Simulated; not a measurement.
# Cl12Hf2Fe2, PBE: a self-consistent calculation at fixed positions

Program: an electronic-structure code (development build), plane waves with its own PAW datasets. The cell is strained, with displaced atoms. It was generated, and needn't be a real material.

## Input

Lengths are in Å, energies in eV and positions fractional. Keys for the starting density, mixing and convergence are left out.

```yaml
crystal:
  lattice:
    - [3.177885, 5.5383, 0.032579]
    - [-3.111305, 5.49986, 0.030845]
    - [0.003256, 0.068748, 11.597934]
  atoms:
    - { symbol: Cl, position: [0.34524, 0.969758, 0.638018] }
    - { symbol: Cl, position: [0.69496, 0.335279, 0.627733] }
    - { symbol: Cl, position: [0.960233, 0.684182, 0.639076] }
    - { symbol: Cl, position: [0.683958, 0.98964, 0.861479] }
    - { symbol: Cl, position: [0.981809, 0.321192, 0.872658] }
    - { symbol: Cl, position: [0.335377, 0.683745, 0.863999] }
    - { symbol: Cl, position: [0.649055, 0.030636, 0.371971] }
    - { symbol: Cl, position: [0.288359, 0.694023, 0.376081] }
    - { symbol: Cl, position: [0.047867, 0.291258, 0.371909] }
    - { symbol: Cl, position: [0.350324, 0.979528, 0.122874] }
    - { symbol: Cl, position: [0.020616, 0.684659, 0.133552] }
    - { symbol: Cl, position: [0.670935, 0.304919, 0.131733] }
    - { symbol: Hf, position: [0.673946, 0.660859, 0.74741] }
    - { symbol: Hf, position: [0.323374, 0.32471, 0.253092] }
    - { symbol: Fe, position: [0.998636, 0.004124, 0.745757] }
    - { symbol: Fe, position: [0.991674, 0.013649, 0.249509] }
kpoints:
  mp_grid: { grid: [4, 4, 2], shift: [0.5, 0.5, 0.5] }
magnetization:
  spin_polarized: false
scf:
  occupations: { method: fermi_dirac, width: 0.0173 }
  lower_state_search: "off"
hamiltonian:
  pseudopotentials: { kind: paw }
  xc: pbe
basis:
  ecutwfc: 420
```

## Result

- Free energy: -53376.7825 eV per cell, -3336.0489 eV per atom (its zero depends on the PAW datasets)
- Energy extrapolated to zero smearing: -53376.7825 eV per cell
- Valence electrons: 168
- k-points at the start of the run: 16
- Spin: not polarised

Electrons near each atom are the smooth valence density's integral over a sphere (radii in Å: Cl 1.28, Hf 1.40, Fe 1.40). The spheres may overlap, only waves up to 11 Å⁻¹ are summed, and the values aren't ionic charges.

| Atom | Electrons |
|---|---|
| Cl 1 | 6.28 |
| Cl 2 | 6.26 |
| Cl 3 | 6.32 |
| Cl 4 | 6.23 |
| Cl 5 | 6.22 |
| Cl 6 | 6.23 |
| Cl 7 | 6.24 |
| Cl 8 | 6.20 |
| Cl 9 | 6.30 |
| Cl 10 | 6.16 |
| Cl 11 | 6.22 |
| Cl 12 | 6.23 |
| Hf 13 | 24.10 |
| Hf 14 | 23.88 |
| Fe 15 | 15.35 |
| Fe 16 | 15.34 |

Long-wave Fourier components of the smooth valence density, as its integral over the cell times exp(-iG·r), in electrons:

| h k l | d, Å | Re | Im |
|---|---|---|---|
| 0 0 1 | 11.597 | -1.36 | 1.10 |
| 0 0 2 | 5.799 | -79.4 | -0.60 |
| 1 1 0 | 5.519 | 6.14 | -2.62 |
| 1 0 0 | 5.493 | 9.07 | 0.78 |
| 0 1 0 | 5.436 | 11.2 | -1.32 |
| 1 1 1 | 5.006 | 40.6 | 1.60 |
| 1 0 1 | 4.976 | -42.3 | 0.40 |
| 1 1 -1 | 4.961 | -38.2 | -1.09 |
| 1 0 -1 | 4.952 | 41.4 | 0.80 |
| 0 1 1 | 4.932 | -40.5 | -2.20 |
| 0 1 -1 | 4.912 | 40.7 | 3.39 |
| 1 1 2 | 4.021 | -4.85 | 0.05 |
| 1 0 2 | 4.000 | -3.64 | -0.85 |
| 0 1 2 | 3.976 | -3.08 | 1.40 |

This state isn't known to be the ground state.
